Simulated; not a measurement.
# Ag4Hg2S4, PBE: a self-consistent calculation at fixed positions

Program: an electronic-structure code (development build), plane waves with its own PAW datasets. The cell matches entry 9009717 of the Crystallography Open Database, at 0.974 times its volume per atom.

## Input

Lengths are in Å, energies in eV and positions fractional. Keys for the starting density, mixing and convergence are left out.

```yaml
crystal:
  lattice:
    - [4.003591, 0.0, 0.0]
    - [0.0, 7.934036, 0.0]
    - [-1.920156, 0.0, 6.233833]
  atoms:
    - { symbol: Ag, position: [0.6297, 0.1511, 0.4081] }
    - { symbol: Ag, position: [0.3703, 0.6511, 0.0919] }
    - { symbol: Ag, position: [0.3703, 0.8489, 0.5919] }
    - { symbol: Ag, position: [0.6297, 0.3489, 0.9081] }
    - { symbol: Hg, position: [0.0, 0.0, 0.0] }
    - { symbol: Hg, position: [0.0, 0.5, 0.5] }
    - { symbol: S, position: [0.2014, 0.3705, 0.2338] }
    - { symbol: S, position: [0.7986, 0.8705, 0.2662] }
    - { symbol: S, position: [0.7986, 0.6295, 0.7662] }
    - { symbol: S, position: [0.2014, 0.1295, 0.7338] }
kpoints:
  mp_grid: { grid: [5, 3, 3], shift: [0.5, 0.0, 0.5] }
magnetization:
  spin_polarized: false
scf:
  occupations: { method: gaussian, width: 0.2509 }
  lower_state_search: "off"
hamiltonian:
  pseudopotentials: { kind: paw }
  xc: pbe
total_charge: -2
basis:
  ecutwfc: 420
```

## Result

- Free energy: -61571.3154 eV per cell, -6157.1315 eV per atom (its zero depends on the PAW datasets)
- Energy extrapolated to zero smearing: -61571.2516 eV per cell
- Valence electrons: 142
- k-points at the start of the run: 16
- Spin: not polarised

Electrons near each atom are the smooth valence density's integral over a sphere (radii in Å: Ag 1.40, Hg 1.40, S 1.32). The spheres may overlap, only waves up to 11 Å⁻¹ are summed, and the values aren't ionic charges.

| Atom | Electrons |
|---|---|
| Ag 1 | 18.14 |
| Ag 2 | 18.14 |
| Ag 3 | 18.14 |
| Ag 4 | 18.14 |
| Hg 5 | 18.83 |
| Hg 6 | 18.83 |
| S 7 | 5.50 |
| S 8 | 5.50 |
| S 9 | 5.50 |
| S 10 | 5.50 |

Long-wave Fourier components of the smooth valence density, as its integral over the cell times exp(-iG·r), in electrons:

| h k l | d, Å | Re | Im |
|---|---|---|---|
| 0 1 1 | 4.902 | 0.32 | 0.00 |
| 0 1 -1 | 4.902 | 0.32 | 0.00 |
| 0 2 0 | 3.967 | 10.1 | 0.00 |
| 1 0 0 | 3.826 | -6.25 | 0.00 |
| 1 1 0 | 3.446 | 23.7 | 0.00 |
| 1 -1 0 | 3.446 | -23.7 | 0.00 |
| 1 1 -1 | 3.425 | 24.6 | 0.00 |
| 1 -1 -1 | 3.425 | 24.6 | 0.00 |
| 0 2 1 | 3.347 | -15.7 | 0.00 |
| 0 2 -1 | 3.347 | 15.7 | 0.00 |
| 0 0 2 | 3.117 | 35.8 | 0.00 |
| 0 1 2 | 2.901 | 35.2 | 0.00 |
| 0 1 -2 | 2.901 | -35.2 | 0.00 |
| 1 0 -2 | 2.865 | 42.0 | 0.00 |

This state isn't known to be the ground state.
